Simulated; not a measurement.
# Bi2Ga2Se4, PBEsol: a self-consistent calculation at fixed positions

Program: an electronic-structure code (development build), plane waves with its own PAW datasets. The cell is a known structure type with other elements put in, then strained and with its atoms displaced. It was generated, and needn't be a real material.

## Input

Lengths are in Å, energies in eV and positions fractional. Keys for the starting density, mixing and convergence are left out.

```yaml
crystal:
  lattice:
    - [0.062213, 0.039506, 6.568076]
    - [4.188965, -4.048216, 3.298286]
    - [4.078831, 4.000295, -3.220212]
  atoms:
    - { symbol: Bi, position: [0.250964, 0.987627, 0.995627] }
    - { symbol: Bi, position: [0.734544, 0.979968, 0.991729] }
    - { symbol: Ga, position: [0.768014, 0.486567, 0.505644] }
    - { symbol: Ga, position: [0.239484, 0.506027, 0.495372] }
    - { symbol: Se, position: [0.646641, 0.503635, 0.790528] }
    - { symbol: Se, position: [0.183263, 0.188239, 0.500729] }
    - { symbol: Se, position: [0.331657, 0.501209, 0.159944] }
    - { symbol: Se, position: [0.870716, 0.819357, 0.516694] }
kpoints:
  mp_grid: { grid: [4, 3, 3], shift: [0.5, 0.0, 0.0] }
magnetization:
  spin_polarized: false
scf:
  occupations: { method: fermi_dirac, width: 0.0583 }
  lower_state_search: "off"
hamiltonian:
  pseudopotentials: { kind: paw }
  xc: pbesol
basis:
  ecutwfc: 420
```

## Result

- Free energy: -53668.4308 eV per cell, -6708.5539 eV per atom (its zero depends on the PAW datasets)
- Energy extrapolated to zero smearing: -53668.4004 eV per cell
- Valence electrons: 120
- k-points at the start of the run: 18
- Spin: not polarised

Electrons near each atom are the smooth valence density's integral over a sphere (radii in Å: Bi 1.40, Ga 1.40, Se 1.40). The spheres may overlap, only waves up to 11 Å⁻¹ are summed, and the values aren't ionic charges.

| Atom | Electrons |
|---|---|
| Bi 1 | 12.60 |
| Bi 2 | 12.61 |
| Ga 3 | 12.05 |
| Ga 4 | 12.26 |
| Se 5 | 15.03 |
| Se 6 | 15.00 |
| Se 7 | 14.87 |
| Se 8 | 14.97 |

Long-wave Fourier components of the smooth valence density, as its integral over the cell times exp(-iG·r), in electrons:

| h k l | d, Å | Re | Im |
|---|---|---|---|
| 0 1 0 | 5.815 | -15.6 | 2.11 |
| 0 0 1 | 5.747 | -15.6 | 4.34 |
| 1 1 0 | 5.190 | -2.03 | 3.41 |
| 1 0 0 | 5.129 | 0.77 | -3.73 |
| 1 0 -1 | 5.095 | -1.19 | 0.33 |
| 1 1 -1 | 5.067 | -0.88 | -0.83 |
| 0 1 1 | 4.133 | 19.5 | 2.74 |
| 0 1 -1 | 4.044 | 22.1 | 3.20 |
| 2 1 -1 | 3.283 | 9.54 | -10.0 |
| 1 2 0 | 3.238 | -36.4 | 3.96 |
| 1 1 1 | 3.230 | 32.6 | 1.57 |
| 1 -1 -1 | 3.207 | -32.7 | 2.83 |
| 1 -1 0 | 3.194 | 31.3 | -2.02 |
| 1 0 1 | 3.193 | -38.2 | -1.94 |

This state isn't known to be the ground state.
